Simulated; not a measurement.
# NaScSe2, a composed functional: a self-consistent calculation at fixed positions

Program: an electronic-structure code (development build), plane waves with its own PAW datasets. The cell is disordered. It was generated, and needn't be a real material.

## Input

Lengths are in Å, energies in eV and positions fractional. Keys for the starting density, mixing and convergence are left out.

```yaml
crystal:
  lattice:
    - [4.782746, -0.268037, -0.166052]
    - [1.138259, 3.825794, 0.739567]
    - [0.687238, 0.101019, 5.097924]
  atoms:
    - { symbol: Na, position: [0.131828, 0.336939, 0.847454] }
    - { symbol: Sc, position: [0.205777, 0.702882, 0.287919] }
    - { symbol: Se, position: [0.621142, 0.014674, 0.453204] }
    - { symbol: Se, position: [0.707092, 0.923875, 0.954174] }
kpoints:
  mp_grid: { grid: [4, 5, 4], shift: [0.5, 0.0, 0.0] }
magnetization:
  spin_polarized: false
scf:
  occupations: { method: fermi_dirac }
  lower_state_search: "off"
hamiltonian:
  pseudopotentials: { kind: paw }
  xc:
    exchange: { pbe: { weight: 1.0, kappa: 0.603, mu: 0.2398 } }
    correlation: lda
basis:
  ecutwfc: 420
```

## Result

- Free energy: -14687.3818 eV per cell, -3671.8455 eV per atom (its zero depends on the PAW datasets)
- Energy extrapolated to zero smearing: -14687.3224 eV per cell
- Valence electrons: 52
- k-points at the start of the run: 40
- Spin: not polarised

Electrons near each atom are the smooth valence density's integral over a sphere (radii in Å: Na 1.40, Sc 1.40, Se 1.40). The spheres may overlap, only waves up to 11 Å⁻¹ are summed, and the values aren't ionic charges.

| Atom | Electrons |
|---|---|
| Na 1 | 8.38 |
| Sc 2 | 9.43 |
| Se 3 | 15.06 |
| Se 4 | 15.10 |

Long-wave Fourier components of the smooth valence density, as its integral over the cell times exp(-iG·r), in electrons:

| h k l | d, Å | Re | Im |
|---|---|---|---|
| 0 0 1 | 4.993 | 2.54 | -2.09 |
| 1 0 0 | 4.669 | -5.92 | 8.65 |
| 0 1 0 | 3.861 | 17.6 | 5.65 |
| 1 0 1 | 3.496 | 4.27 | 5.45 |
| 0 1 1 | 3.446 | 6.73 | -0.21 |
| 1 0 -1 | 3.331 | 10.5 | -1.84 |
| 1 1 0 | 3.328 | -16.5 | 19.6 |
| 1 1 1 | 3.112 | -0.77 | -12.5 |
| 0 1 -1 | 2.772 | -11.0 | 2.43 |
| 1 -1 0 | 2.716 | -9.91 | 22.3 |
| 1 -1 -1 | 2.525 | 17.0 | -2.76 |
| 1 1 -1 | 2.520 | -8.74 | 7.81 |
| 0 0 2 | 2.497 | 9.32 | 18.9 |
| 0 1 2 | 2.347 | 17.5 | 6.18 |

This state isn't known to be the ground state.
